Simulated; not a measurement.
# Ge2Fe2O6, a composed functional: a self-consistent calculation at fixed positions

Program: an electronic-structure code (development build), plane waves with its own PAW datasets. The cell is a known structure type with other elements put in, then strained and with its atoms displaced. It was generated, and needn't be a real material.

## Input

Lengths are in Å, energies in eV and positions fractional. Keys for the starting density, mixing and convergence are left out.

```yaml
crystal:
  lattice:
    - [3.194073, -0.006823, 0.034753]
    - [-1.602945, 2.849009, 0.001739]
    - [0.127178, 0.080775, 11.853756]
  atoms:
    - { symbol: Ge, position: [0.986984, 0.999871, 0.002491] }
    - { symbol: Ge, position: [0.027863, 0.979598, 0.50588] }
    - { symbol: Fe, position: [0.689463, 0.359263, 0.26148] }
    - { symbol: Fe, position: [0.373754, 0.692448, 0.726841] }
    - { symbol: O, position: [0.624239, 0.366804, 0.085338] }
    - { symbol: O, position: [0.323549, 0.669395, 0.583576] }
    - { symbol: O, position: [0.679618, 0.322498, 0.419614] }
    - { symbol: O, position: [0.346858, 0.668427, 0.902892] }
    - { symbol: O, position: [0.968665, 0.053416, 0.250527] }
    - { symbol: O, position: [0.032744, 0.99785, 0.754735] }
kpoints:
  mp_grid: { grid: [6, 6, 2], shift: [0.5, 0.0, 0.0] }
magnetization:
  spin_polarized: false
scf:
  occupations: { method: gaussian, width: 0.064 }
  lower_state_search: "off"
hamiltonian:
  pseudopotentials: { kind: paw }
  xc: { exchange: r2scan, correlation: pbe }
basis:
  ecutwfc: 500
```

## Result

- Free energy: -20980.3098 eV per cell, -2098.0310 eV per atom (its zero depends on the PAW datasets)
- Energy extrapolated to zero smearing: -20980.3028 eV per cell
- Valence electrons: 96
- k-points at the start of the run: 36
- Spin: not polarised

Electrons near each atom are the smooth valence density's integral over a sphere (radii in Å: Ge 1.40, Fe 1.40, O 0.95). The spheres may overlap, only waves up to 11 Å⁻¹ are summed, and the values aren't ionic charges.

| Atom | Electrons |
|---|---|
| Ge 1 | 12.82 |
| Ge 2 | 13.13 |
| Fe 3 | 16.89 |
| Fe 4 | 17.02 |
| O 5 | 5.66 |
| O 6 | 5.86 |
| O 7 | 5.73 |
| O 8 | 5.59 |
| O 9 | 5.84 |
| O 10 | 5.73 |

Long-wave Fourier components of the smooth valence density, as its integral over the cell times exp(-iG·r), in electrons:

| h k l | d, Å | Re | Im |
|---|---|---|---|
| 0 0 1 | 11.851 | -3.55 | 0.64 |
| 0 0 2 | 5.925 | -4.36 | -2.68 |
| 0 0 3 | 3.950 | 6.01 | 1.47 |
| 0 0 4 | 2.963 | 37.8 | -0.23 |
| 0 1 0 | 2.845 | 7.02 | 2.01 |
| 1 -1 0 | 2.790 | 8.79 | -0.59 |
| 1 0 0 | 2.780 | 5.66 | 1.05 |
| 0 1 1 | 2.775 | -26.9 | 2.04 |
| 0 1 -1 | 2.758 | 27.7 | -5.18 |
| 1 -1 1 | 2.723 | -19.3 | 2.50 |
| 1 0 1 | 2.722 | 26.6 | -0.92 |
| 1 -1 -1 | 2.709 | 27.5 | 1.47 |
| 1 0 -1 | 2.691 | -26.0 | 5.49 |
| 0 1 2 | 2.579 | 19.9 | 0.78 |

This state isn't known to be the ground state.
